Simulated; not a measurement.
# Li2Zn2P2, r2SCAN: a self-consistent calculation at fixed positions

Program: an electronic-structure code (development build), plane waves with its own PAW datasets. The cell is a known structure type with other elements put in, at an estimated volume, with no exact symmetry. It was generated, and needn't be a real material.

## Input

Lengths are in Å, energies in eV and positions fractional. Keys for the starting density, mixing and convergence are left out.

```yaml
crystal:
  lattice:
    - [-2.7714534, 5.44737704, 2.79918753]
    - [2.800198, 0.03164622, 2.76464069]
    - [2.87304201, 2.79508272, -0.04119879]
  atoms:
    - { symbol: Li, position: [0.389825, 0.131991, 0.710425] }
    - { symbol: Li, position: [0.884632, 0.631392, 0.760809] }
    - { symbol: Zn, position: [0.169612, 0.347787, 0.211973] }
    - { symbol: Zn, position: [0.616094, 0.851058, 0.23136] }
    - { symbol: P, position: [0.02188, 0.013187, 0.943528] }
    - { symbol: P, position: [0.512386, 0.525735, 0.020631] }
kpoints:
  mp_grid: { grid: [3, 5, 6], shift: [0.0, 0.5, 0.0] }
magnetization:
  spin_polarized: false
scf:
  occupations: { method: fermi_dirac }
  lower_state_search: "off"
hamiltonian:
  pseudopotentials: { kind: paw }
  xc: r2scan
basis:
  ecutwfc: 500
```

## Result

- Free energy: -8582.7592 eV per cell, -1430.4599 eV per atom (its zero depends on the PAW datasets)
- Energy extrapolated to zero smearing: -8582.7591 eV per cell
- Valence electrons: 40
- k-points at the start of the run: 46
- Spin: not polarised

Electrons near each atom are the smooth valence density's integral over a sphere (radii in Å: Li 1.40, Zn 1.40, P 1.39). The spheres may overlap, only waves up to 11 Å⁻¹ are summed, and the values aren't ionic charges.

| Atom | Electrons |
|---|---|
| Li 1 | 3.34 |
| Li 2 | 3.12 |
| Zn 3 | 11.57 |
| Zn 4 | 11.59 |
| P 5 | 4.73 |
| P 6 | 5.08 |

Long-wave Fourier components of the smooth valence density, as the integral over the cell of the density times exp(-iG·r), in electrons:

| h k l | d, Å | Re | Im |
|---|---|---|---|
| 1 0 0 | 6.403 | -2.86 | -2.48 |
| 0 1 1 | 3.406 | -1.02 | 0.66 |
| 1 0 1 | 3.372 | -1.05 | 2.68 |
| 0 1 0 | 3.347 | 0.14 | 0.05 |
| 0 0 1 | 3.288 | 7.09 | -13.0 |
| 1 1 1 | 3.224 | 0.12 | 12.6 |
| 2 0 0 | 3.201 | 1.05 | -13.1 |
| 1 -1 0 | 3.176 | 8.61 | 12.7 |
| 1 -1 -1 | 2.828 | -14.7 | 7.09 |
| 1 1 0 | 2.793 | -16.5 | -1.09 |
| 2 0 1 | 2.750 | -16.0 | 0.62 |
| 1 0 -1 | 2.618 | 2.01 | -3.47 |
| 2 1 1 | 2.541 | 2.87 | -2.23 |
| 2 -1 0 | 2.518 | 2.02 | -4.95 |

This state isn't known to be the ground state.
